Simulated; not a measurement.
# Mg2Cu4Sn2Se8, r2SCAN +U: a self-consistent calculation at fixed positions

Program: an electronic-structure code (development build), plane waves with its own PAW datasets. The cell is a known structure type with other elements put in, at an estimated volume. It was generated, and needn't be a real material.

## Input

Lengths are in Å, energies in eV and positions fractional. Keys for the starting density, mixing and convergence are left out.

```yaml
crystal:
  lattice:
    - [8.089184, 0.0, 0.0]
    - [0.0, 6.899847, 0.0]
    - [0.0, 0.0, 6.592717]
  atoms:
    - { symbol: Mg, position: [0.0, 0.6609, 0.4996] }
    - { symbol: Mg, position: [0.5, 0.3391, 0.9996] }
    - { symbol: Cu, position: [0.25186, 0.17587, 0.49469] }
    - { symbol: Cu, position: [0.24814, 0.82413, 0.99469] }
    - { symbol: Cu, position: [0.74814, 0.17587, 0.49469] }
    - { symbol: Cu, position: [0.75186, 0.82413, 0.99469] }
    - { symbol: Sn, position: [0.0, 0.32461, 0.0008] }
    - { symbol: Sn, position: [0.5, 0.67539, 0.5008] }
    - { symbol: Se, position: [0.2345, 0.1606, 0.1266] }
    - { symbol: Se, position: [0.2655, 0.8394, 0.6266] }
    - { symbol: Se, position: [0.7655, 0.1606, 0.1266] }
    - { symbol: Se, position: [0.7345, 0.8394, 0.6266] }
    - { symbol: Se, position: [0.0, 0.3117, 0.6455] }
    - { symbol: Se, position: [0.5, 0.6883, 0.1455] }
    - { symbol: Se, position: [0.0, 0.6487, 0.1116] }
    - { symbol: Se, position: [0.5, 0.3513, 0.6116] }
kpoints:
  mp_grid: { grid: [3, 3, 3], shift: [0.5, 0.0, 0.5] }
magnetization:
  spin_polarized: false
scf:
  occupations: { method: cold, width: 0.0322 }
  lower_state_search: "off"
hamiltonian:
  pseudopotentials: { kind: paw }
  xc: r2scan
  hubbard:
    projectors: all-electron-ortho-atomic
    sites: [{ species: Cu, l: d, u: 7.33, j: 0.8 }]
basis:
  ecutwfc: 500
```

## Result

- Free energy: -86286.3128 eV per cell, -5392.8945 eV per atom (its zero depends on the PAW datasets)
- Energy extrapolated to zero smearing: -86286.3128 eV per cell
- Valence electrons: 252
- k-points at the start of the run: 8
- Spin: not polarised

Electrons near each atom are the smooth valence density's integral over a sphere (radii in Å: Mg 1.40, Cu 1.40, Sn 1.40, Se 1.40). The spheres may overlap, only waves up to 11 Å⁻¹ are summed, and the values aren't ionic charges.

| Atom | Electrons |
|---|---|
| Mg 1 | 8.92 |
| Mg 2 | 8.92 |
| Cu 3 | 18.53 |
| Cu 4 | 18.53 |
| Cu 5 | 18.53 |
| Cu 6 | 18.53 |
| Sn 7 | 12.69 |
| Sn 8 | 12.69 |
| Se 9 | 15.28 |
| Se 10 | 15.28 |
| Se 11 | 15.28 |
| Se 12 | 15.28 |
| Se 13 | 15.29 |
| Se 14 | 15.29 |
| Se 15 | 15.31 |
| Se 16 | 15.31 |

Eigenvalues of the Hubbard occupation matrices (for one spin):

- Cu 3 3d: 0.99 0.99 0.99 0.99 1.00
- Cu 4 3d: 0.99 0.99 0.99 0.99 1.00
- Cu 5 3d: 0.99 0.99 0.99 0.99 1.00
- Cu 6 3d: 0.99 0.99 0.99 0.99 1.00

Long-wave Fourier components of the smooth valence density, as its integral over the cell times exp(-iG·r), in electrons:

| h k l | d, Å | Re | Im |
|---|---|---|---|
| 0 1 0 | 6.900 | 14.3 | 0.00 |
| 1 1 0 | 5.250 | 0.00 | -12.9 |
| 1 -1 0 | 5.250 | 0.00 | 12.9 |
| 1 0 1 | 5.110 | 14.1 | 0.09 |
| 1 0 -1 | 5.110 | 14.1 | -0.09 |
| 0 1 1 | 4.767 | -0.86 | 27.1 |
| 0 1 -1 | 4.767 | 0.86 | 27.1 |
| 1 1 1 | 4.107 | -4.16 | 0.29 |
| 1 1 -1 | 4.107 | -4.16 | -0.29 |
| 1 -1 1 | 4.107 | -4.16 | 0.29 |
| 1 -1 -1 | 4.107 | -4.16 | -0.29 |
| 2 0 0 | 4.045 | -28.7 | 0.00 |
| 2 1 0 | 3.489 | -92.3 | 0.00 |
| 2 -1 0 | 3.489 | -92.3 | 0.00 |

This state isn't known to be the ground state.
